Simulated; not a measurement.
# HgAg2I4, PBE: a self-consistent calculation at fixed positions

Program: an electronic-structure code (development build), plane waves with its own PAW datasets. The cell matches entry 1509816 of the Crystallography Open Database, at 1.046 times its volume per atom.

## Input

Lengths are in Å, energies in eV and positions fractional. Keys for the starting density, mixing and convergence are left out.

```yaml
crystal:
  lattice:
    - [0.0, 6.411951, 0.0]
    - [6.411951, 0.0, 0.0]
    - [3.205976, 3.205976, -6.411444]
  atoms:
    - { symbol: Hg, position: [0.0, 0.0, 0.0] }
    - { symbol: Ag, position: [0.5, 0.5, 0.0] }
    - { symbol: I, position: [0.37, 0.39, 0.74] }
    - { symbol: I, position: [0.61, 0.11, 0.26] }
    - { symbol: I, position: [0.89, 0.87, 0.74] }
    - { symbol: I, position: [0.13, 0.63, 0.26] }
    - { symbol: Ag, position: [0.75, 0.25, 0.5] }
kpoints:
  mp_grid: { grid: [3, 3, 3], shift: [0.0, 0.0, 0.5] }
magnetization:
  spin_polarized: false
scf:
  occupations: { method: fermi_dirac }
  lower_state_search: "off"
hamiltonian:
  pseudopotentials: { kind: paw }
  xc: pbe
basis:
  ecutwfc: 420
```

## Result

- Free energy: -59048.1937 eV per cell, -8435.4562 eV per atom (its zero depends on the PAW datasets)
- Energy extrapolated to zero smearing: -59048.1937 eV per cell
- Valence electrons: 126
- k-points at the start of the run: 6
- Spin: not polarised

Electrons near each atom are the smooth valence density's integral over a sphere (radii in Å: Hg 1.40, Ag 1.40, I 1.40). The spheres may overlap, only waves up to 11 Å⁻¹ are summed, and the values aren't ionic charges.

| Atom | Electrons |
|---|---|
| Hg 1 | 18.55 |
| Ag 2 | 18.01 |
| I 3 | 15.10 |
| I 4 | 15.10 |
| I 5 | 15.10 |
| I 6 | 15.10 |
| Ag 7 | 18.01 |

Long-wave Fourier components of the smooth valence density, as its integral over the cell times exp(-iG·r), in electrons:

| h k l | d, Å | Re | Im |
|---|---|---|---|
| 0 0 1 | 6.411 | 14.0 | 0.00 |
| 0 1 0 | 5.735 | 0.48 | -14.1 |
| 0 1 1 | 5.735 | 0.48 | 14.1 |
| 1 0 0 | 5.735 | 0.48 | 14.1 |
| 1 0 1 | 5.735 | 0.48 | -14.1 |
| 1 1 1 | 4.534 | 15.6 | 0.00 |
| 1 -1 0 | 4.534 | 15.6 | 0.00 |
| 1 1 0 | 3.702 | 43.2 | 47.0 |
| 1 1 2 | 3.702 | 43.2 | -47.0 |
| 1 -1 1 | 3.702 | 43.2 | 47.0 |
| 1 -1 -1 | 3.702 | 43.2 | -47.0 |
| 0 1 2 | 3.557 | -0.02 | -15.8 |
| 0 1 -1 | 3.557 | -0.02 | 15.8 |
| 1 0 2 | 3.557 | -0.02 | 15.8 |

This state isn't known to be the ground state.
